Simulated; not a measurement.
# AsK3, r2SCAN: a self-consistent calculation at fixed positions

Program: an electronic-structure code (development build), plane waves with its own PAW datasets. The cell is a known structure type with other elements put in, at an estimated volume. It was generated, and needn't be a real material.

## Input

Lengths are in Å, energies in eV and positions fractional. Keys for the starting density, mixing and convergence are left out.

```yaml
crystal:
  lattice:
    - [0.0, 3.949322, 3.949322]
    - [3.949322, 0.0, 3.949322]
    - [3.949322, 3.949322, 0.0]
  atoms:
    - { symbol: As, position: [0.0, 0.0, 0.0] }
    - { symbol: K, position: [0.5, 0.5, 0.5] }
    - { symbol: K, position: [0.25, 0.25, 0.25] }
    - { symbol: K, position: [0.75, 0.75, 0.75] }
kpoints:
  mp_grid: { grid: [4, 4, 4], shift: [0.0, 0.0, 0.0] }
magnetization:
  spin_polarized: false
scf:
  occupations: { method: fermi_dirac, width: 0.0433 }
  lower_state_search: "off"
hamiltonian:
  pseudopotentials: { kind: paw }
  xc: r2scan
basis:
  ecutwfc: 500
```

## Result

- Free energy: -9493.7126 eV per cell, -2373.4282 eV per atom (its zero depends on the PAW datasets)
- Energy extrapolated to zero smearing: -9493.7126 eV per cell
- Valence electrons: 42
- k-points at the start of the run: 8
- Spin: not polarised

Electrons near each atom are the smooth valence density's integral over a sphere (radii in Å: As 1.40, K 1.40). The spheres may overlap, only waves up to 11 Å⁻¹ are summed, and the values aren't ionic charges.

| Atom | Electrons |
|---|---|
| As 1 | 13.96 |
| K 2 | 7.84 |
| K 3 | 7.88 |
| K 4 | 7.88 |

Long-wave Fourier components of the smooth valence density, as the integral over the cell of the density times exp(-iG·r), in electrons:

| h k l | d, Å | Re | Im |
|---|---|---|---|
| 0 0 1 | 4.560 | 6.15 | 0.00 |
| 0 1 0 | 4.560 | 6.15 | 0.00 |
| 1 0 0 | 4.560 | 6.15 | 0.00 |
| 1 1 1 | 4.560 | 6.15 | 0.00 |
| 0 1 1 | 3.949 | 5.70 | 0.00 |
| 1 0 1 | 3.949 | 5.70 | 0.00 |
| 1 1 0 | 3.949 | 5.70 | 0.00 |
| 0 1 -1 | 2.793 | 23.6 | 0.00 |
| 1 0 -1 | 2.793 | 23.6 | 0.00 |
| 1 1 2 | 2.793 | 23.6 | 0.00 |
| 1 2 1 | 2.793 | 23.6 | 0.00 |
| 1 -1 0 | 2.793 | 23.6 | 0.00 |
| 2 1 1 | 2.793 | 23.6 | 0.00 |
| 0 1 2 | 2.381 | 4.33 | 0.00 |

This state isn't known to be the ground state.
